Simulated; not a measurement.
# Te4O8, a composed functional: a self-consistent calculation at fixed positions

Program: an electronic-structure code (development build), plane waves with its own PAW datasets. The cell is strained, with displaced atoms. It was generated, and needn't be a real material.

## Input

Lengths are in Å, energies in eV and positions fractional. Keys for the starting density, mixing and convergence are left out.

```yaml
crystal:
  lattice:
    - [4.82321, -0.000683, -0.047365]
    - [-0.000683, 4.93681, 0.062008]
    - [-0.075314, 0.098597, 7.707124]
  atoms:
    - { symbol: Te, position: [0.013927, 0.034337, 0.986996] }
    - { symbol: Te, position: [0.481995, 0.497409, 0.234165] }
    - { symbol: Te, position: [0.965629, 0.987386, 0.522003] }
    - { symbol: Te, position: [0.516575, 0.50726, 0.76586] }
    - { symbol: O, position: [0.101509, 0.266627, 0.205448] }
    - { symbol: O, position: [0.220318, 0.666014, 0.430866] }
    - { symbol: O, position: [0.874056, 0.698478, 0.679957] }
    - { symbol: O, position: [0.742984, 0.355265, 0.906569] }
    - { symbol: O, position: [0.655757, 0.25888, 0.547532] }
    - { symbol: O, position: [0.710923, 0.817717, 0.325493] }
    - { symbol: O, position: [0.387936, 0.753247, 0.067701] }
    - { symbol: O, position: [0.27617, 0.118101, 0.807677] }
kpoints:
  mp_grid: { grid: [4, 4, 3], shift: [0.5, 0.5, 0.5] }
magnetization:
  spin_polarized: false
scf:
  occupations: { method: fermi_dirac }
  lower_state_search: "off"
hamiltonian:
  pseudopotentials: { kind: paw }
  xc: { exchange: { b88: 0.7, rpw86: 0.3 }, correlation: lyp }
basis:
  ecutwfc: 420
```

## Result

- Free energy: -32578.6019 eV per cell, -2714.8835 eV per atom (its zero depends on the PAW datasets)
- Energy extrapolated to zero smearing: -32578.6011 eV per cell
- Valence electrons: 112
- k-points at the start of the run: 24
- Spin: not polarised

Electrons near each atom are the smooth valence density's integral over a sphere (radii in Å: Te 1.40, O 0.95). The spheres may overlap, only waves up to 11 Å⁻¹ are summed, and the values aren't ionic charges.

| Atom | Electrons |
|---|---|
| Te 1 | 14.06 |
| Te 2 | 14.31 |
| Te 3 | 14.21 |
| Te 4 | 14.64 |
| O 5 | 5.58 |
| O 6 | 5.59 |
| O 7 | 5.75 |
| O 8 | 5.96 |
| O 9 | 5.63 |
| O 10 | 5.64 |
| O 11 | 5.75 |
| O 12 | 5.68 |

Long-wave Fourier components of the smooth valence density, as its integral over the cell times exp(-iG·r), in electrons:

| h k l | d, Å | Re | Im |
|---|---|---|---|
| 0 0 1 | 7.704 | 0.58 | 3.00 |
| 0 1 0 | 4.936 | -2.64 | 0.26 |
| 1 0 0 | 4.822 | -0.65 | 3.04 |
| 0 1 1 | 4.205 | 3.92 | -5.64 |
| 1 0 -1 | 4.124 | 3.30 | -10.4 |
| 0 1 -1 | 4.109 | -6.60 | -10.3 |
| 1 0 1 | 4.052 | -11.2 | -5.69 |
| 0 0 2 | 3.852 | -1.61 | 1.59 |
| 1 1 0 | 3.450 | 38.2 | -4.74 |
| 1 -1 0 | 3.449 | 36.1 | 1.01 |
| 1 -1 -1 | 3.186 | -16.6 | 1.09 |
| 1 1 1 | 3.153 | 3.90 | -16.6 |
| 1 1 -1 | 3.144 | 1.13 | -21.6 |
| 1 -1 1 | 3.111 | 21.8 | 2.99 |

This state isn't known to be the ground state.
